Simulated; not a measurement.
# Sb4As2S4, PBE: a self-consistent calculation at fixed positions

Program: an electronic-structure code (development build), plane waves with its own PAW datasets. The cell matches entry 9001702 of the Crystallography Open Database, at 1.044 times its volume per atom.

## Input

Lengths are in Å, energies in eV and positions fractional. Keys for the starting density, mixing and convergence are left out.

```yaml
crystal:
  lattice:
    - [0.0, 4.016134, 0.0]
    - [5.452569, -2.008067, 0.0]
    - [-0.047841, 2.008067, -11.459666]
  atoms:
    - { symbol: Sb, position: [0.9548, 0.7341, 0.8245] }
    - { symbol: Sb, position: [0.0452, 0.2659, 0.1755] }
    - { symbol: Sb, position: [0.8119, 0.2259, 0.6021] }
    - { symbol: Sb, position: [0.1881, 0.7741, 0.3979] }
    - { symbol: As, position: [0.3942, 0.7728, 0.9844] }
    - { symbol: As, position: [0.6058, 0.2272, 0.0156] }
    - { symbol: S, position: [0.2114, 0.1852, 0.7624] }
    - { symbol: S, position: [0.7886, 0.8148, 0.2376] }
    - { symbol: S, position: [0.5937, 0.779, 0.5916] }
    - { symbol: S, position: [0.4063, 0.221, 0.4084] }
kpoints:
  mp_grid: { grid: [5, 4, 2], shift: [0.0, 0.5, 0.5] }
magnetization:
  spin_polarized: false
scf:
  occupations: { method: fermi_dirac, width: 0.0617 }
  lower_state_search: "off"
hamiltonian:
  pseudopotentials: { kind: paw }
  xc: pbe
basis:
  ecutwfc: 420
```

## Result

- Free energy: -39259.9516 eV per cell, -3925.9952 eV per atom (its zero depends on the PAW datasets)
- Energy extrapolated to zero smearing: -39259.9513 eV per cell
- Valence electrons: 114
- k-points at the start of the run: 20
- Spin: not polarised

Electrons near each atom are the smooth valence density's integral over a sphere (radii in Å: Sb 1.40, As 1.40, S 1.32). The spheres may overlap, only waves up to 11 Å⁻¹ are summed, and the values aren't ionic charges.

| Atom | Electrons |
|---|---|
| Sb 1 | 12.97 |
| Sb 2 | 12.97 |
| Sb 3 | 12.89 |
| Sb 4 | 12.89 |
| As 5 | 13.94 |
| As 6 | 13.94 |
| S 7 | 5.23 |
| S 8 | 5.23 |
| S 9 | 5.25 |
| S 10 | 5.25 |

Long-wave Fourier components of the smooth valence density, as its integral over the cell times exp(-iG·r), in electrons:

| h k l | d, Å | Re | Im |
|---|---|---|---|
| 0 0 1 | 11.460 | 10.2 | 0.00 |
| 0 0 2 | 5.730 | 12.5 | 0.00 |
| 0 1 0 | 5.452 | 10.3 | 0.00 |
| 0 1 -1 | 4.932 | 4.83 | 0.00 |
| 0 1 1 | 4.916 | -7.69 | 0.00 |
| 0 1 -2 | 3.958 | 36.9 | 0.00 |
| 0 1 2 | 3.942 | -30.6 | 0.00 |
| 0 0 3 | 3.820 | 7.98 | 0.00 |
| 1 0 0 | 3.720 | 5.57 | 0.00 |
| 1 -1 1 | 3.720 | 5.57 | 0.00 |
| 1 0 1 | 3.718 | -20.5 | 0.00 |
| 1 -1 0 | 3.718 | -20.5 | 0.00 |
| 1 0 -1 | 3.382 | 0.07 | 0.00 |
| 1 -1 2 | 3.382 | 0.07 | 0.00 |

This state isn't known to be the ground state.
